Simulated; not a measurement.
# O6Ba2Rh2, a composed functional: a self-consistent calculation at fixed positions

Program: an electronic-structure code (development build), plane waves with its own PAW datasets. The cell is a known structure type with other elements put in, at an estimated volume. It was generated, and needn't be a real material.

## Input

Lengths are in Å, energies in eV and positions fractional. Keys for the starting density, mixing and convergence are left out.

```yaml
crystal:
  lattice:
    - [2.83977382, 4.91863163, 0.0]
    - [-2.83977382, 4.91863163, 0.0]
    - [0.0, 0.0, 4.89721379]
  atoms:
    - { symbol: O, position: [0.83333, 0.83333, 0.25] }
    - { symbol: O, position: [0.16667, 0.66666, 0.75] }
    - { symbol: O, position: [0.33334, 0.83333, 0.25] }
    - { symbol: O, position: [0.16667, 0.16667, 0.75] }
    - { symbol: O, position: [0.83333, 0.33334, 0.25] }
    - { symbol: O, position: [0.66666, 0.16667, 0.75] }
    - { symbol: Ba, position: [0.3333, 0.3334, 0.25] }
    - { symbol: Ba, position: [0.6666, 0.6667, 0.75] }
    - { symbol: Rh, position: [0.0, 0.0, 0.0] }
    - { symbol: Rh, position: [0.0, 0.0, 0.5] }
kpoints:
  mp_grid: { grid: [4, 4, 4], shift: [0.0, 0.0, 0.0] }
magnetization:
  spin_polarized: false
scf:
  occupations: { method: fermi_dirac }
  lower_state_search: "off"
hamiltonian:
  pseudopotentials: { kind: paw }
  xc: { exchange: b88, correlation: pbe }
basis:
  ecutwfc: 420
```

## Result

- Free energy: -28199.6987 eV per cell, -2819.9699 eV per atom (its zero depends on the PAW datasets)
- Energy extrapolated to zero smearing: -28199.6275 eV per cell
- Valence electrons: 90
- k-points at the start of the run: 21
- Spin: not polarised

Electrons near each atom are the smooth valence density's integral over a sphere (radii in Å: O 0.95, Ba 1.40, Rh 1.40). The spheres may overlap, only waves up to 11 Å⁻¹ are summed, and the values aren't ionic charges.

| Atom | Electrons |
|---|---|
| O 1 | 5.61 |
| O 2 | 5.61 |
| O 3 | 5.61 |
| O 4 | 5.61 |
| O 5 | 5.61 |
| O 6 | 5.61 |
| Ba 7 | 7.37 |
| Ba 8 | 7.37 |
| Rh 9 | 16.89 |
| Rh 10 | 16.89 |

Long-wave Fourier components of the smooth valence density, as its integral over the cell times exp(-iG·r), in electrons:

| h k l | d, Å | Re | Im |
|---|---|---|---|
| 0 1 0 | 4.919 | 26.8 | 0.00 |
| 1 0 0 | 4.919 | 26.8 | 0.00 |
| 1 1 0 | 4.919 | 26.8 | 0.00 |
| 0 1 1 | 3.470 | 0.84 | 0.00 |
| 0 1 -1 | 3.470 | -0.84 | 0.00 |
| 1 0 1 | 3.470 | 0.84 | 0.00 |
| 1 0 -1 | 3.470 | -0.84 | 0.00 |
| 1 1 1 | 3.470 | -0.84 | 0.00 |
| 1 1 -1 | 3.470 | 0.84 | 0.00 |
| 1 -1 0 | 2.840 | 17.5 | 0.00 |
| 1 2 0 | 2.840 | 17.5 | 0.00 |
| 2 1 0 | 2.840 | 17.5 | 0.00 |
| 0 2 0 | 2.459 | 3.84 | 0.00 |
| 2 0 0 | 2.459 | 3.84 | 0.00 |

This state isn't known to be the ground state.
